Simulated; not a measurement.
# Cl2B2N2H10, a composed functional: a self-consistent calculation at fixed positions

Program: an electronic-structure code (development build), plane waves with its own PAW datasets. The cell is a slab in vacuum. It was generated, and needn't be a real material.

## Input

Lengths are in Å, energies in eV and positions fractional. Keys for the starting density, mixing and convergence are left out.

```yaml
crystal:
  lattice:
    - [4.629838, 0.0, 0.0]
    - [0.526424, 4.44611, 0.0]
    - [0.0, 0.0, 23.59322703]
  atoms:
    - { symbol: Cl, position: [0.59413, 0.347801, 0.63972711] }
    - { symbol: Cl, position: [0.30997, 0.650008, 0.46011754] }
    - { symbol: B, position: [0.835834, 0.118147, 0.56580612] }
    - { symbol: B, position: [0.142476, 0.853818, 0.38860927] }
    - { symbol: "N", position: [0.061399, 0.919903, 0.59865111] }
    - { symbol: "N", position: [0.902481, 0.131924, 0.41429026] }
    - { symbol: H, position: [0.968487, 0.310626, 0.547841] }
    - { symbol: H, position: [0.009267, 0.663412, 0.3619826] }
    - { symbol: H, position: [0.691404, 0.004538, 0.54752693] }
    - { symbol: H, position: [0.293961, 0.971214, 0.36027289] }
    - { symbol: H, position: [0.189917, 0.778477, 0.56711925] }
    - { symbol: H, position: [0.778484, 0.22978, 0.38182798] }
    - { symbol: H, position: [0.974403, 0.747713, 0.62378231] }
    - { symbol: H, position: [0.977323, 0.263137, 0.44269528] }
    - { symbol: H, position: [0.244446, 0.019385, 0.62391543] }
    - { symbol: H, position: [0.73201, 0.026381, 0.43911779] }
kpoints:
  mp_grid: { grid: [4, 4, 1], shift: [0.0, 0.0, 0.0] }
magnetization:
  spin_polarized: false
scf:
  occupations: { method: fermi_dirac }
  lower_state_search: "off"
hamiltonian:
  pseudopotentials: { kind: paw }
  xc: { exchange: rpbe, correlation: lda }
efield:
  axis: 3
  dipole_correction: true
basis:
  ecutwfc: 420
```

## Result

- Free energy: -3481.0329 eV per cell, -217.5646 eV per atom (its zero depends on the PAW datasets)
- Energy extrapolated to zero smearing: -3481.0329 eV per cell
- Valence electrons: 40
- k-points at the start of the run: 10
- Spin: not polarised

Electrons near each atom are the smooth valence density's integral over a sphere (radii in Å: Cl 1.28, B 1.15, N 1.02, H 0.66). The spheres may overlap, only waves up to 11 Å⁻¹ are summed, and the values aren't ionic charges.

| Atom | Electrons |
|---|---|
| Cl 1 | 6.20 |
| Cl 2 | 6.27 |
| B 3 | 3.79 |
| B 4 | 3.29 |
| N 5 | 5.41 |
| N 6 | 5.49 |
| H 7 | 0.83 |
| H 8 | 0.77 |
| H 9 | 1.02 |
| H 10 | 0.87 |
| H 11 | 0.82 |
| H 12 | 0.95 |
| H 13 | 0.84 |
| H 14 | 1.03 |
| H 15 | 0.72 |
| H 16 | 0.78 |

Long-wave Fourier components of the smooth valence density, as its integral over the cell times exp(-iG·r), in electrons:

| h k l | d, Å | Re | Im |
|---|---|---|---|
| 0 0 1 | 23.593 | -32.4 | 2.74 |
| 0 0 2 | 11.797 | 14.3 | -2.56 |
| 0 0 3 | 7.864 | 4.15 | -0.85 |
| 0 0 4 | 5.898 | -14.2 | 5.06 |
| 0 0 5 | 4.719 | 14.1 | -7.13 |
| 1 0 0 | 4.598 | 6.36 | -0.57 |
| 1 0 1 | 4.513 | -8.43 | -1.84 |
| 1 0 -1 | 4.513 | -3.19 | 3.84 |
| 0 1 0 | 4.446 | 5.68 | -1.03 |
| 0 1 1 | 4.369 | -2.24 | -0.85 |
| 0 1 -1 | 4.369 | -7.52 | 1.12 |
| 1 0 2 | 4.284 | 7.31 | 1.18 |
| 1 0 -2 | 4.284 | 0.47 | -4.95 |
| 0 1 2 | 4.160 | -0.46 | 2.19 |

This state isn't known to be the ground state.
